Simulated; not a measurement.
# Be4P2, PBE: a self-consistent calculation at fixed positions

Program: an electronic-structure code (development build), plane waves with its own PAW datasets. The cell is a known structure type with other elements put in, at an estimated volume. It was generated, and needn't be a real material.

## Input

Lengths are in Å, energies in eV and positions fractional. Keys for the starting density, mixing and convergence are left out.

```yaml
crystal:
  lattice:
    - [3.258146, 0.0, 0.0]
    - [0.0, 3.258146, 0.0]
    - [0.0, 0.0, 5.753611]
  atoms:
    - { symbol: Be, position: [0.0, 0.0, 0.0] }
    - { symbol: Be, position: [0.5, 0.5, 0.0] }
    - { symbol: Be, position: [0.5, 0.0, 0.675] }
    - { symbol: Be, position: [0.0, 0.5, 0.325] }
    - { symbol: P, position: [0.5, 0.0, 0.275] }
    - { symbol: P, position: [0.0, 0.5, 0.725] }
kpoints:
  mp_grid: { grid: [6, 6, 3], shift: [0.0, 0.0, 0.5] }
magnetization:
  spin_polarized: false
scf:
  occupations: { method: fermi_dirac }
  lower_state_search: "off"
hamiltonian:
  pseudopotentials: { kind: paw }
  xc: pbe
basis:
  ecutwfc: 420
```

## Result

- Free energy: -1881.3709 eV per cell, -313.5618 eV per atom (its zero depends on the PAW datasets)
- Energy extrapolated to zero smearing: -1881.3218 eV per cell
- Valence electrons: 18
- k-points at the start of the run: 20
- Spin: not polarised

Electrons near each atom are the smooth valence density's integral over a sphere (radii in Å: Be 1.31, P 1.39). The spheres may overlap, only waves up to 11 Å⁻¹ are summed, and the values aren't ionic charges.

| Atom | Electrons |
|---|---|
| Be 1 | 2.39 |
| Be 2 | 2.39 |
| Be 3 | 2.15 |
| Be 4 | 2.15 |
| P 5 | 4.97 |
| P 6 | 4.97 |

Long-wave Fourier components of the smooth valence density, as its integral over the cell times exp(-iG·r), in electrons:

| h k l | d, Å | Re | Im |
|---|---|---|---|
| 0 0 1 | 5.754 | 0.40 | 0.00 |
| 0 0 2 | 2.877 | -2.73 | 0.00 |
| 0 1 1 | 2.835 | 0.00 | -2.27 |
| 0 1 -1 | 2.835 | 0.00 | 2.27 |
| 1 0 1 | 2.835 | 0.00 | 2.27 |
| 1 0 -1 | 2.835 | 0.00 | -2.27 |
| 1 1 0 | 2.304 | -1.56 | 0.00 |
| 1 -1 0 | 2.304 | -1.56 | 0.00 |
| 0 1 2 | 2.156 | 0.00 | 0.20 |
| 0 1 -2 | 2.156 | 0.00 | -0.20 |
| 1 0 2 | 2.156 | 0.00 | -0.20 |
| 1 0 -2 | 2.156 | 0.00 | 0.20 |
| 1 1 1 | 2.139 | 0.45 | 0.00 |
| 1 1 -1 | 2.139 | 0.45 | 0.00 |

This state isn't known to be the ground state.
